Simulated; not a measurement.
# Zn3Bi3Te6, a composed functional: a self-consistent calculation at fixed positions

Program: an electronic-structure code (development build), plane waves with its own PAW datasets. The cell is a known structure type with other elements put in, at an estimated volume. It was generated, and needn't be a real material.

## Input

Lengths are in Å, energies in eV and positions fractional. Keys for the starting density, mixing and convergence are left out.

```yaml
crystal:
  lattice:
    - [2.173057, 3.763844, 0.0]
    - [-2.173057, 3.763844, 0.0]
    - [0.0, 0.0, 20.183947]
  atoms:
    - { symbol: Zn, position: [0.0, 0.0, 0.5] }
    - { symbol: Zn, position: [0.33333, 0.33334, 0.66667] }
    - { symbol: Zn, position: [0.66667, 0.66666, 0.33333] }
    - { symbol: Bi, position: [0.0, 0.0, 0.0] }
    - { symbol: Bi, position: [0.33333, 0.33334, 0.163] }
    - { symbol: Bi, position: [0.66667, 0.66666, 0.837] }
    - { symbol: Te, position: [0.0, 0.0, 0.25] }
    - { symbol: Te, position: [0.0, 0.0, 0.75] }
    - { symbol: Te, position: [0.33333, 0.33334, 0.417] }
    - { symbol: Te, position: [0.66667, 0.66666, 0.583] }
    - { symbol: Te, position: [0.33333, 0.33334, 0.917] }
    - { symbol: Te, position: [0.66667, 0.66666, 0.083] }
kpoints:
  mp_grid: { grid: [5, 5, 1], shift: [0.0, 0.0, 0.0] }
magnetization:
  spin_polarized: false
scf:
  occupations: { method: cold, width: 0.0209 }
  lower_state_search: "off"
hamiltonian:
  pseudopotentials: { kind: paw }
  xc:
    exchange: { pbe: { weight: 1.0, kappa: 1.171, mu: 0.2786 } }
    correlation: pbe
basis:
  ecutwfc: 420
```

## Result

- Free energy: -89821.4362 eV per cell, -7485.1197 eV per atom (its zero depends on the PAW datasets)
- Energy extrapolated to zero smearing: -89821.4366 eV per cell
- Valence electrons: 177
- k-points at the start of the run: 5
- Spin: not polarised

Electrons near each atom are the smooth valence density's integral over a sphere (radii in Å: Zn 1.40, Bi 1.40, Te 1.40). The spheres may overlap, only waves up to 11 Å⁻¹ are summed, and the values aren't ionic charges.

| Atom | Electrons |
|---|---|
| Zn 1 | 10.90 |
| Zn 2 | 10.94 |
| Zn 3 | 10.94 |
| Bi 4 | 12.88 |
| Bi 5 | 12.85 |
| Bi 6 | 12.85 |
| Te 7 | 14.09 |
| Te 8 | 14.09 |
| Te 9 | 14.04 |
| Te 10 | 14.04 |
| Te 11 | 14.24 |
| Te 12 | 14.24 |

Long-wave Fourier components of the smooth valence density, as its integral over the cell times exp(-iG·r), in electrons:

| h k l | d, Å | Re | Im |
|---|---|---|---|
| 0 0 1 | 20.184 | 6.25 | 0.00 |
| 0 0 2 | 10.092 | 1.37 | 0.00 |
| 0 0 3 | 6.728 | -1.80 | 0.00 |
| 0 0 4 | 5.046 | -1.48 | 0.00 |
| 0 0 5 | 4.037 | -0.89 | 0.00 |
| 0 1 1 | 3.700 | -0.20 | 0.00 |
| 0 1 -1 | 3.700 | 0.24 | 0.00 |
| 1 0 1 | 3.700 | -0.20 | 0.00 |
| 1 0 -1 | 3.700 | 0.24 | 0.00 |
| 1 1 1 | 3.700 | 0.24 | 0.00 |
| 1 1 -1 | 3.700 | -0.20 | 0.00 |
| 0 1 2 | 3.527 | -0.85 | 0.00 |
| 0 1 -2 | 3.527 | -9.18 | 0.00 |
| 1 0 2 | 3.527 | -0.85 | 0.00 |

This state isn't known to be the ground state.
